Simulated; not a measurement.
# O7Zn2V2, a composed functional: a self-consistent calculation at fixed positions

Program: an electronic-structure code (development build), plane waves with its own PAW datasets. The cell matches entry 1537547 of the Crystallography Open Database, at 1.000 times its volume per atom.

## Input

Lengths are in Å, energies in eV and positions fractional. Keys for the starting density, mixing and convergence are left out.

```yaml
crystal:
  lattice:
    - [3.46613505, 4.21962093, 0.0]
    - [3.46613505, -4.21962093, 0.0]
    - [1.57783043, 0.0, -4.77876046]
  atoms:
    - { symbol: O, position: [0.4091, 0.4091, 0.795] }
    - { symbol: O, position: [0.5909, 0.5909, 0.205] }
    - { symbol: O, position: [0.367, 0.0632, 0.2915] }
    - { symbol: O, position: [0.9368, 0.633, 0.7085] }
    - { symbol: O, position: [0.633, 0.9368, 0.7085] }
    - { symbol: O, position: [0.0632, 0.367, 0.2915] }
    - { symbol: Zn, position: [0.3158, 0.6842, 0.5] }
    - { symbol: Zn, position: [0.6842, 0.3158, 0.5] }
    - { symbol: V, position: [0.2174, 0.2174, 0.0951] }
    - { symbol: V, position: [0.7826, 0.7826, 0.9049] }
    - { symbol: O, position: [0.0, 0.0, 0.0] }
kpoints:
  mp_grid: { grid: [4, 4, 4], shift: [0.5, 0.5, 0.5] }
magnetization:
  spin_polarized: false
scf:
  occupations: { method: fermi_dirac }
  lower_state_search: "off"
hamiltonian:
  pseudopotentials: { kind: paw }
  xc:
    exchange: { pbe: { weight: 1.0, kappa: 1.063, mu: 0.2461 } }
    correlation: pbe
basis:
  ecutwfc: 420
```

## Result

- Free energy: -16510.8630 eV per cell, -1500.9875 eV per atom (its zero depends on the PAW datasets)
- Energy extrapolated to zero smearing: -16510.8630 eV per cell
- Valence electrons: 92
- k-points at the start of the run: 20
- Spin: not polarised

Electrons near each atom are the smooth valence density's integral over a sphere (radii in Å: O 0.95, Zn 1.40, V 1.40). The spheres may overlap, only waves up to 11 Å⁻¹ are summed, and the values aren't ionic charges.

| Atom | Electrons |
|---|---|
| O 1 | 5.80 |
| O 2 | 5.80 |
| O 3 | 5.81 |
| O 4 | 5.81 |
| O 5 | 5.81 |
| O 6 | 5.81 |
| Zn 7 | 11.21 |
| Zn 8 | 11.21 |
| V 9 | 15.65 |
| V 10 | 15.65 |
| O 11 | 5.87 |

Long-wave Fourier components of the smooth valence density, as the integral over the cell of the density times exp(-iG·r), in electrons:

| h k l | d, Å | Re | Im |
|---|---|---|---|
| 0 1 0 | 5.191 | -4.88 | 0.00 |
| 1 0 0 | 5.191 | -4.88 | 0.00 |
| 1 -1 0 | 4.220 | 15.5 | 0.00 |
| 0 1 1 | 4.050 | -3.64 | 0.00 |
| 1 0 1 | 4.050 | -3.64 | 0.00 |
| 1 1 0 | 3.291 | -7.02 | 0.00 |
| 1 1 1 | 3.224 | -39.9 | 0.00 |
| 1 -1 1 | 3.163 | 34.4 | 0.00 |
| 1 -1 -1 | 3.163 | 34.4 | 0.00 |
| 0 1 -1 | 3.149 | 26.1 | 0.00 |
| 1 0 -1 | 3.149 | 26.1 | 0.00 |
| 0 2 0 | 2.595 | -11.7 | 0.00 |
| 2 0 0 | 2.595 | -11.7 | 0.00 |
| 1 -2 0 | 2.587 | 11.5 | 0.00 |

This state isn't known to be the ground state.
